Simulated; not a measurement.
# GeBi2, a composed functional: a self-consistent calculation at fixed positions

Program: an electronic-structure code (development build), plane waves with its own PAW datasets. The cell is a known structure type with other elements put in, then strained and with its atoms displaced. It was generated, and needn't be a real material.

## Input

Lengths are in Å, energies in eV and positions fractional. Keys for the starting density, mixing and convergence are left out.

```yaml
crystal:
  lattice:
    - [-0.072338, 3.666943, 3.645249]
    - [3.696526, -0.034719, 3.60763]
    - [3.714413, 3.64721, -0.052606]
  atoms:
    - { symbol: Ge, position: [0.983966, 0.985862, 0.988541] }
    - { symbol: Bi, position: [0.261787, 0.256347, 0.241903] }
    - { symbol: Bi, position: [0.712142, 0.732359, 0.776818] }
kpoints:
  mp_grid: { grid: [3, 3, 3], shift: [0, 0, 0] }
magnetization:
  spin_polarized: false
scf:
  occupations: { method: fermi_dirac }
hamiltonian:
  pseudopotentials: { kind: paw }
  xc:
    exchange: pbe
    correlation: pbe
    exx: [{ coeff: 0.349, omega: 0.583 }, { coeff: 0.057 }]
basis:
  ecutwfc: 420
```

## Result

The hybrid ran on the mesh above. Its free energy and density were then corrected to a 4×4×4 mesh, by adding the change that a PBE run showed between the two meshes.

- Free energy: -29096.8100 eV per cell, -9698.9367 eV per atom (its zero depends on the PAW datasets)
- Valence electrons: 44
- k-points at the start of the run: 14
- Spin: not polarised

Electrons near each atom are the smooth valence density's integral over a sphere (radii in Å: Ge 1.40, Bi 1.40). The spheres may overlap, only waves up to 11 Å⁻¹ are summed, and the values aren't ionic charges.

| Atom | Electrons |
|---|---|
| Ge 1 | 12.56 |
| Bi 2 | 12.69 |
| Bi 3 | 12.71 |

Long-wave Fourier components of the smooth valence density, as its integral over the cell times exp(-iG·r), in electrons:

| h k l | d, Å | Re | Im |
|---|---|---|---|
| 1 0 0 | 4.309 | 8.01 | 0.87 |
| 0 0 1 | 4.279 | 13.6 | 0.68 |
| 0 1 0 | 4.251 | 9.68 | 0.94 |
| 1 1 1 | 4.199 | 13.4 | 3.06 |
| 0 1 1 | 3.740 | -8.61 | 2.17 |
| 1 0 1 | 3.674 | -8.45 | 1.39 |
| 1 1 0 | 3.652 | -7.83 | -0.15 |
| 1 0 -1 | 2.646 | 21.8 | 2.08 |
| 1 -1 0 | 2.641 | 22.3 | 0.73 |
| 1 1 2 | 2.602 | 21.6 | 2.87 |
| 0 1 -1 | 2.596 | 21.7 | 1.37 |
| 2 1 1 | 2.584 | 20.7 | 4.88 |
| 1 2 1 | 2.582 | 21.0 | 4.22 |
| 1 -1 -1 | 2.271 | 10.0 | -0.28 |

This state isn't known to be the ground state.
